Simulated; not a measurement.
# Ca2Bi2O4WGa2, r2SCAN: a self-consistent calculation at fixed positions

Program: an electronic-structure code (development build), plane waves with its own PAW datasets. The cell is a stack of two films. It was generated, and needn't be a real material.

## Input

Lengths are in Å, energies in eV and positions fractional. Keys for the starting density, mixing and convergence are left out.

```yaml
crystal:
  lattice:
    - [4.676755, -0.051998, -0.019889]
    - [0.567106, 3.406713, -0.006066]
    - [-0.056474, -0.013069, 13.115252]
  atoms:
    - { symbol: Ca, position: [0.14004, 0.815977, 0.275203] }
    - { symbol: Ca, position: [0.213973, 0.892832, 0.623794] }
    - { symbol: Bi, position: [0.649613, 0.333838, 0.081374] }
    - { symbol: Bi, position: [0.646985, 0.329444, 0.462852] }
    - { symbol: O, position: [0.677679, 0.296701, 0.270512] }
    - { symbol: O, position: [0.670001, 0.28377, 0.625735] }
    - { symbol: O, position: [0.204813, 0.274777, 0.094142] }
    - { symbol: O, position: [0.119086, 0.282698, 0.434024] }
    - { symbol: W, position: [0.470181, 0.336231, 0.787528] }
    - { symbol: Ga, position: [0.866378, 0.731939, 0.852707] }
    - { symbol: Ga, position: [0.345327, 0.031059, 0.921058] }
kpoints:
  mp_grid: { grid: [4, 5, 2], shift: [0.5, 0.5, 0.5] }
magnetization:
  spin_polarized: false
scf:
  occupations: { method: methfessel_paxton, width: 0.0137 }
  lower_state_search: "off"
hamiltonian:
  pseudopotentials: { kind: paw }
  xc: r2scan
basis:
  ecutwfc: 500
```

## Result

- Free energy: -48714.6734 eV per cell, -4428.6067 eV per atom (its zero depends on the PAW datasets)
- Energy extrapolated to zero smearing: -48714.6734 eV per cell
- Valence electrons: 114
- k-points at the start of the run: 20
- Spin: not polarised

Electrons near each atom are the smooth valence density's integral over a sphere (radii in Å: Ca 1.40, Bi 1.40, O 0.95, W 1.40, Ga 1.40). The spheres may overlap, only waves up to 11 Å⁻¹ are summed, and the values aren't ionic charges.

| Atom | Electrons |
|---|---|
| Ca 1 | 8.25 |
| Ca 2 | 8.44 |
| Bi 3 | 12.75 |
| Bi 4 | 12.81 |
| O 5 | 5.53 |
| O 6 | 5.63 |
| O 7 | 5.59 |
| O 8 | 5.59 |
| W 9 | 12.51 |
| Ga 10 | 12.00 |
| Ga 11 | 12.42 |

Long-wave Fourier components of the smooth valence density, as its integral over the cell times exp(-iG·r), in electrons:

| h k l | d, Å | Re | Im |
|---|---|---|---|
| 0 0 1 | 13.115 | 6.74 | 8.81 |
| 0 0 2 | 6.557 | 2.93 | 10.6 |
| 1 0 0 | 4.622 | -15.5 | 2.76 |
| 0 0 3 | 4.372 | -12.3 | -1.02 |
| 1 0 -1 | 4.370 | -7.24 | 4.46 |
| 1 0 1 | 4.348 | -2.07 | -10.7 |
| 1 0 -2 | 3.792 | -4.12 | -0.94 |
| 1 0 2 | 3.763 | -3.69 | 4.76 |
| 0 1 0 | 3.413 | -1.43 | -24.3 |
| 0 1 -1 | 3.304 | 12.5 | -1.07 |
| 0 1 1 | 3.301 | -4.16 | 8.89 |
| 0 0 4 | 3.279 | -11.6 | -8.30 |
| 1 0 -3 | 3.189 | -7.51 | -17.5 |
| 1 0 3 | 3.163 | 10.1 | -3.47 |

This state isn't known to be the ground state.
